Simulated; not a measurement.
# H8Cl2N3Zn, r2SCAN: a self-consistent calculation at fixed positions

Program: an electronic-structure code (development build), plane waves with its own PAW datasets. The cell is a crystal's, with a point defect. It was generated, and needn't be a real material.

## Input

Lengths are in Å, energies in eV and positions fractional. Keys for the starting density, mixing and convergence are left out.

```yaml
crystal:
  lattice:
    - [4.458766, 3.933832, 0.000867]
    - [4.453, -3.927288, -0.000263]
    - [1.09589, 0.000237, -3.94515]
  atoms:
    - { symbol: H, position: [0.322326, 0.027194, 0.453329] }
    - { symbol: H, position: [0.015977, 0.686991, 0.564791] }
    - { symbol: H, position: [0.689473, 0.984185, 0.533854] }
    - { symbol: H, position: [0.978166, 0.337457, 0.486961] }
    - { symbol: Cl, position: [0.289315, 0.264857, 0.009731] }
    - { symbol: Cl, position: [0.725899, 0.719571, 0.962541] }
    - { symbol: "N", position: [0.226978, 0.861537, 0.637525] }
    - { symbol: "N", position: [0.151152, 0.751267, 0.354715] }
    - { symbol: "N", position: [0.771093, 0.135422, 0.373936] }
    - { symbol: H, position: [0.387925, 0.73248, 0.702271] }
    - { symbol: H, position: [0.265992, 0.639153, 0.335135] }
    - { symbol: H, position: [0.621912, 0.286928, 0.320664] }
    - { symbol: H, position: [0.710878, 0.366504, 0.703409] }
    - { symbol: Zn, position: [0.006694, 0.980202, 0.985013] }
kpoints:
  mp_grid: { grid: [3, 3, 5], shift: [0.5, 0.5, 0.5] }
magnetization:
  spin_polarized: false
scf:
  occupations: { method: fermi_dirac }
  lower_state_search: "off"
hamiltonian:
  pseudopotentials: { kind: paw }
  xc: r2scan
total_charge: -1
basis:
  ecutwfc: 500
```

## Result

- Free energy: -6768.4266 eV per cell, -483.4590 eV per atom (its zero depends on the PAW datasets)
- Energy extrapolated to zero smearing: -6768.4152 eV per cell
- Valence electrons: 50
- k-points at the start of the run: 23
- Spin: not polarised

Electrons near each atom are the smooth valence density's integral over a sphere (radii in Å: H 0.66, Cl 1.28, N 1.02, Zn 1.40). The spheres may overlap, only waves up to 11 Å⁻¹ are summed, and the values aren't ionic charges.

| Atom | Electrons |
|---|---|
| H 1 | 0.66 |
| H 2 | 0.84 |
| H 3 | 0.85 |
| H 4 | 0.48 |
| Cl 5 | 6.26 |
| Cl 6 | 6.31 |
| N 7 | 5.10 |
| N 8 | 5.42 |
| N 9 | 5.00 |
| H 10 | 0.71 |
| H 11 | 1.23 |
| H 12 | 0.71 |
| H 13 | 0.47 |
| Zn 14 | 11.61 |

Long-wave Fourier components of the smooth valence density, as its integral over the cell times exp(-iG·r), in electrons:

| h k l | d, Å | Re | Im |
|---|---|---|---|
| 1 0 0 | 5.803 | 11.7 | -3.49 |
| 0 1 0 | 5.794 | 14.3 | 5.48 |
| 1 1 0 | 4.293 | 11.6 | 3.29 |
| 0 0 1 | 3.945 | 7.29 | -1.06 |
| 1 -1 0 | 3.931 | 7.29 | -4.84 |
| 1 0 1 | 3.577 | 6.20 | 0.20 |
| 0 1 1 | 3.575 | 1.11 | -0.55 |
| 1 1 1 | 3.392 | 1.27 | -2.82 |
| 1 0 -1 | 3.019 | 3.57 | 1.67 |
| 0 1 -1 | 3.017 | 6.90 | -1.30 |
| 2 0 0 | 2.901 | -6.09 | -3.35 |
| 0 2 0 | 2.897 | -3.42 | 1.64 |
| 1 -1 -1 | 2.785 | 17.8 | -4.23 |
| 1 -1 1 | 2.784 | 22.0 | 2.09 |

This state isn't known to be the ground state.
